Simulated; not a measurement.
# La2F2O2, a composed functional: a self-consistent calculation at fixed positions

Program: an electronic-structure code (development build), plane waves with its own PAW datasets. The cell is disordered. It was generated, and needn't be a real material.

## Input

Lengths are in Å, energies in eV and positions fractional. Keys for the starting density, mixing and convergence are left out.

```yaml
crystal:
  lattice:
    - [5.194463, -0.339498, 1.434064]
    - [0.312698, 4.157583, -0.283919]
    - [1.215532, 0.831466, 5.066094]
  atoms:
    - { symbol: La, position: [0.596124, 0.963965, 0.096839] }
    - { symbol: La, position: [0.2239, 0.557598, 0.80969] }
    - { symbol: F, position: [0.083242, 0.112739, 0.247559] }
    - { symbol: F, position: [0.918191, 0.342305, 0.509059] }
    - { symbol: O, position: [0.798891, 0.905168, 0.538841] }
    - { symbol: O, position: [0.693121, 0.413854, 0.365164] }
kpoints:
  mp_grid: { grid: [4, 4, 4], shift: [0.5, 0.0, 0.0] }
magnetization:
  spin_polarized: false
scf:
  occupations: { method: fermi_dirac }
  lower_state_search: "off"
hamiltonian:
  pseudopotentials: { kind: paw }
  xc: { exchange: r2scan, correlation: pbe }
basis:
  ecutwfc: 500
```

## Result

- Free energy: -15277.2939 eV per cell, -2546.2156 eV per atom (its zero depends on the PAW datasets)
- Energy extrapolated to zero smearing: -15277.2476 eV per cell
- Valence electrons: 48
- k-points at the start of the run: 32
- Spin: not polarised

Electrons near each atom are the smooth valence density's integral over a sphere (radii in Å: La 1.40, F 0.96, O 0.95). The spheres may overlap, only waves up to 11 Å⁻¹ are summed, and the values aren't ionic charges.

| Atom | Electrons |
|---|---|
| La 1 | 8.13 |
| La 2 | 8.11 |
| F 3 | 6.77 |
| F 4 | 6.72 |
| O 5 | 5.46 |
| O 6 | 5.52 |

Long-wave Fourier components of the smooth valence density, as its integral over the cell times exp(-iG·r), in electrons:

| h k l | d, Å | Re | Im |
|---|---|---|---|
| 1 0 0 | 4.764 | 6.17 | 7.46 |
| 0 0 1 | 4.628 | -7.11 | -6.29 |
| 1 0 1 | 4.561 | -2.39 | -9.98 |
| 0 1 0 | 4.145 | 1.34 | -5.43 |
| 0 1 1 | 3.304 | -2.54 | -1.86 |
| 1 -1 0 | 3.237 | -1.74 | 9.02 |
| 1 1 1 | 3.165 | -14.7 | 3.91 |
| 1 1 0 | 3.027 | 0.47 | -3.74 |
| 1 -1 1 | 2.978 | -5.67 | -3.16 |
| 0 1 -1 | 2.909 | 10.2 | 10.4 |
| 1 0 -1 | 2.738 | -10.0 | -8.12 |
| 2 0 1 | 2.696 | -5.79 | -12.2 |
| 1 0 2 | 2.622 | 2.07 | 10.5 |
| 1 -1 -1 | 2.415 | 3.70 | 4.43 |

This state isn't known to be the ground state.
